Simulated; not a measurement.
# Si2Co2O6, PBE +U: a self-consistent calculation at fixed positions

Program: an electronic-structure code (development build), plane waves with its own PAW datasets. The cell is a known structure type with other elements put in, at an estimated volume. It was generated, and needn't be a real material.

## Input

Lengths are in Å, energies in eV and positions fractional. Keys for the starting density, mixing and convergence are left out.

```yaml
crystal:
  lattice:
    - [2.479948, 4.295391, 0.0]
    - [-2.479948, 4.295391, 0.0]
    - [0.0, -2.863594, 5.179692]
  atoms:
    - { symbol: Si, position: [0.25, 0.25, 0.75], spin: 0.0 }
    - { symbol: Si, position: [0.75, 0.75, 0.25], spin: 0.0 }
    - { symbol: Co, position: [0.0, 0.0, 0.0], spin: 3.0 }
    - { symbol: Co, position: [0.5, 0.5, 0.5], spin: -3.0 }
    - { symbol: O, position: [0.5481, 0.9519, 0.75], spin: 0.0 }
    - { symbol: O, position: [0.25, 0.5481, 0.75], spin: 0.0 }
    - { symbol: O, position: [0.9519, 0.25, 0.75], spin: 0.0 }
    - { symbol: O, position: [0.4519, 0.0481, 0.25], spin: 0.0 }
    - { symbol: O, position: [0.75, 0.4519, 0.25], spin: 0.0 }
    - { symbol: O, position: [0.0481, 0.75, 0.25], spin: 0.0 }
kpoints:
  mp_grid: { grid: [4, 4, 4], shift: [0.0, 0.0, 0.0] }
magnetization:
  spin_polarized: true
  magnetic_field: -7.65
scf:
  occupations: { method: gaussian, width: 0.0122 }
hamiltonian:
  pseudopotentials: { kind: paw }
  xc: pbe
  hubbard:
    projectors: all-electron-ortho-atomic
    sites: [{ species: Co, l: d, u_eff: 2.76 }]
basis:
  ecutwfc: 420
```

## Result

- Free energy: -14926.4271 eV per cell, -1492.6427 eV per atom (its zero depends on the PAW datasets)
- Energy extrapolated to zero smearing: -14926.4271 eV per cell
- Valence electrons: 78
- k-points at the start of the run: 36 (the crystal's symmetry wasn't imposed)
- Spin: collinear
- Total spin moment of the cell: about 0.0 μB

Electrons near each atom are the smooth valence density's integral over a sphere (radii in Å: Si 1.40, Co 1.39, O 0.95). The spheres may overlap, only waves up to 11 Å⁻¹ are summed, and the values aren't ionic charges. The spin moments are the program's own, from other spheres that don't overlap.

| Atom | Electrons | Spin moment, μB |
|---|---|---|
| Si 1 | 8.39 | 0.00 |
| Si 2 | 8.39 | 0.00 |
| Co 3 | 16.07 | 2.63 |
| Co 4 | 16.07 | -2.63 |
| O 5 | 5.92 | 0.00 |
| O 6 | 5.92 | 0.00 |
| O 7 | 5.92 | 0.00 |
| O 8 | 5.92 | 0.00 |
| O 9 | 5.92 | 0.00 |
| O 10 | 5.92 | 0.00 |

Long-wave Fourier components of the smooth valence density, as the integral over the cell of the density times exp(-iG·r), in electrons:

| h k l | d, Å | Re | Im |
|---|---|---|---|
| 0 1 -1 | 3.759 | 20.0 | 0.00 |
| 1 0 -1 | 3.759 | 20.0 | 0.00 |
| 1 1 0 | 3.759 | 20.0 | 0.00 |
| 0 1 1 | 2.881 | 29.7 | 0.00 |
| 1 0 1 | 2.881 | 29.7 | 0.00 |
| 1 1 -2 | 2.881 | 29.7 | 0.00 |
| 0 0 2 | 2.590 | -2.98 | 0.00 |
| 1 -1 0 | 2.480 | 11.9 | 0.00 |
| 1 2 -1 | 2.480 | 11.9 | 0.00 |
| 2 1 -1 | 2.480 | 11.9 | 0.00 |
| 1 -1 1 | 2.237 | -17.4 | 0.00 |
| 1 -1 -1 | 2.237 | 17.4 | 0.00 |
| 1 2 0 | 2.237 | -17.4 | 0.00 |
| 1 2 -2 | 2.237 | 17.4 | 0.00 |

This state isn't known to be the ground state.
